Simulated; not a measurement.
# FeCrMn, PBE with spin-orbit coupling: a self-consistent calculation at fixed positions

Program: an electronic-structure code (development build), plane waves with its own PAW datasets. The cell is a known structure type with other elements put in, at an estimated volume. It was generated, and needn't be a real material.

## Input

Lengths are in Å, energies in eV and positions fractional. Keys for the starting density, mixing and convergence are left out.

```yaml
crystal:
  lattice:
    - [2.65014194, 0.0, 0.0]
    - [-1.32507097, 2.29509024, 0.0]
    - [0.0, 0.0, 6.49136368]
  atoms:
    - { symbol: Fe, position: [0.0, 0.0, 0.0], spin: 3.06, spin_axis: [0.0, 0.0, 1.0] }
    - { symbol: Cr, position: [0.333333333, 0.666666667, 0.333333333], spin: 2.29, spin_axis: [0.86603, 0.0, -0.5] }
    - { symbol: Mn, position: [0.666666667, 0.333333333, 0.666666667], spin: 3.44, spin_axis: [-0.86603, 0.0, -0.5] }
kpoints:
  mp_grid: { grid: [8, 8, 3], shift: [0.0, 0.0, 0.0] }
magnetization:
  noncollinear: true
  spin_orbit: true
scf:
  occupations: { method: fermi_dirac, width: 0.0364 }
hamiltonian:
  pseudopotentials: { kind: paw_fr }
  xc: pbe
basis:
  ecutwfc: 420
```

## Result

The moments were held by a constraint that the input above leaves out: spin_locking {"lock_directions": true}.

- Free energy: -11756.4949 eV per cell, -3918.8316 eV per atom (its zero depends on the PAW datasets)
- Energy extrapolated to zero smearing: -11756.4861 eV per cell
- Valence electrons: 45
- k-points at the start of the run: 192
- Spin: spinor wavefunctions
- Total spin moment of the cell: about (-0.9, 0.0, 1.0) μB

Electrons near each atom are the smooth valence density's integral over a sphere (radii in Å: Fe 1.40, Cr 1.40, Mn 1.40). The spheres may overlap, only waves up to 11 Å⁻¹ are summed, and the values aren't ionic charges. The spin moments are the program's own, under a smooth weight round each atom that overlaps its neighbours', so an atom can show some of a neighbour's spin and they needn't add up to the total.

| Atom | Electrons | Spin moment (x, y, z), μB |
|---|---|---|
| Fe 1 | 15.69 | 0.00, 0.00, 2.12 |
| Cr 2 | 13.53 | 0.52, 0.00, -0.30 |
| Mn 3 | 14.63 | -1.42, 0.00, -0.82 |

Long-wave Fourier components of the smooth valence density, as its integral over the cell times exp(-iG·r), in electrons:

| h k l | d, Å | Re | Im |
|---|---|---|---|
| 0 0 1 | 6.491 | 1.53 | 0.89 |
| 0 0 2 | 3.246 | 1.56 | -0.90 |
| 1 0 0 | 2.295 | 1.44 | 0.84 |
| 1 -1 0 | 2.295 | 1.44 | -0.84 |
| 0 1 0 | 2.295 | 1.44 | -0.84 |
| 1 0 1 | 2.164 | 1.43 | -0.82 |
| 1 0 -1 | 2.164 | 24.1 | 0.00 |
| 1 -1 1 | 2.164 | 24.1 | 0.00 |
| 1 -1 -1 | 2.164 | 1.43 | 0.82 |
| 0 1 1 | 2.164 | 24.1 | 0.00 |
| 0 1 -1 | 2.164 | 1.43 | 0.82 |
| 0 0 3 | 2.164 | 24.1 | 0.00 |
| 1 0 2 | 1.874 | 20.8 | 0.00 |
| 1 0 -2 | 1.874 | 1.30 | -0.73 |
